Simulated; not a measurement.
# PdHgCl6Rb2, a composed functional: a self-consistent calculation at fixed positions

Program: an electronic-structure code (development build), plane waves with its own PAW datasets. The cell is a known structure type with other elements put in, then strained and with its atoms displaced. It was generated, and needn't be a real material.

## Input

Lengths are in Å, energies in eV and positions fractional. Keys for the starting density, mixing and convergence are left out.

```yaml
crystal:
  lattice:
    - [-0.109791, 7.446087, -0.133999]
    - [7.228506, -0.109791, 0.125483]
    - [3.467558, 3.766177, -5.466438]
  atoms:
    - { symbol: Pd, position: [0.030133, 0.022092, 0.986945] }
    - { symbol: Hg, position: [0.515245, 0.48619, 0.01364] }
    - { symbol: Cl, position: [0.300744, 0.265793, 0.399151] }
    - { symbol: Cl, position: [0.676918, 0.673021, 0.592964] }
    - { symbol: Rb, position: [0.699479, 0.234482, 0.567108] }
    - { symbol: Rb, position: [0.245316, 0.739077, 0.511696] }
    - { symbol: Cl, position: [0.22507, 0.193754, 0.985392] }
    - { symbol: Cl, position: [0.212515, 0.742874, 0.050648] }
    - { symbol: Cl, position: [0.819559, 0.793454, 0.983286] }
    - { symbol: Cl, position: [0.769329, 0.16502, 0.042634] }
kpoints:
  mp_grid: { grid: [2, 2, 2], shift: [0, 0, 0] }
magnetization:
  spin_polarized: false
scf:
  occupations: { method: fermi_dirac }
hamiltonian:
  pseudopotentials: { kind: paw }
  xc: { exchange: pbesol, correlation: pbesol, exx: { coeff: 0.283 } }
basis:
  ecutwfc: 420
```

## Result

The hybrid ran on the mesh above. Its free energy and density were then corrected to a 3×3×4 mesh, by adding the change that a PBEsol run showed between the two meshes.

- Free energy: -33532.6557 eV per cell, -3353.2656 eV per atom (its zero depends on the PAW datasets)
- Valence electrons: 98
- k-points at the start of the run: 8
- Spin: not polarised

Electrons near each atom are the smooth valence density's integral over a sphere (radii in Å: Pd 1.40, Hg 1.40, Cl 1.28, Rb 1.40). The spheres may overlap, only waves up to 11 Å⁻¹ are summed, and the values aren't ionic charges.

| Atom | Electrons |
|---|---|
| Pd 1 | 18.14 |
| Hg 2 | 18.76 |
| Cl 3 | 6.41 |
| Cl 4 | 6.24 |
| Rb 5 | 7.44 |
| Rb 6 | 7.43 |
| Cl 7 | 6.89 |
| Cl 8 | 6.21 |
| Cl 9 | 6.31 |
| Cl 10 | 6.35 |

Long-wave Fourier components of the smooth valence density, as its integral over the cell times exp(-iG·r), in electrons:

| h k l | d, Å | Re | Im |
|---|---|---|---|
| 1 0 1 | 6.251 | 0.88 | 0.59 |
| 0 1 0 | 6.118 | 1.69 | -3.30 |
| 1 0 0 | 6.049 | -2.63 | -2.35 |
| 0 1 1 | 5.933 | 3.79 | -1.57 |
| 0 0 1 | 5.457 | 32.6 | 0.65 |
| 1 -1 0 | 5.259 | 30.9 | -6.02 |
| 1 1 1 | 5.109 | 30.7 | -1.62 |
| 1 -1 1 | 3.884 | 32.2 | -0.73 |
| 1 1 2 | 3.731 | 31.1 | -12.5 |
| 1 1 0 | 3.729 | 31.3 | 0.21 |
| 2 0 1 | 3.720 | 29.8 | -2.45 |
| 1 -1 -1 | 3.697 | 30.6 | -1.81 |
| 0 2 1 | 3.612 | 30.6 | -2.11 |
| 1 0 2 | 3.315 | 10.3 | 3.00 |

This state isn't known to be the ground state.
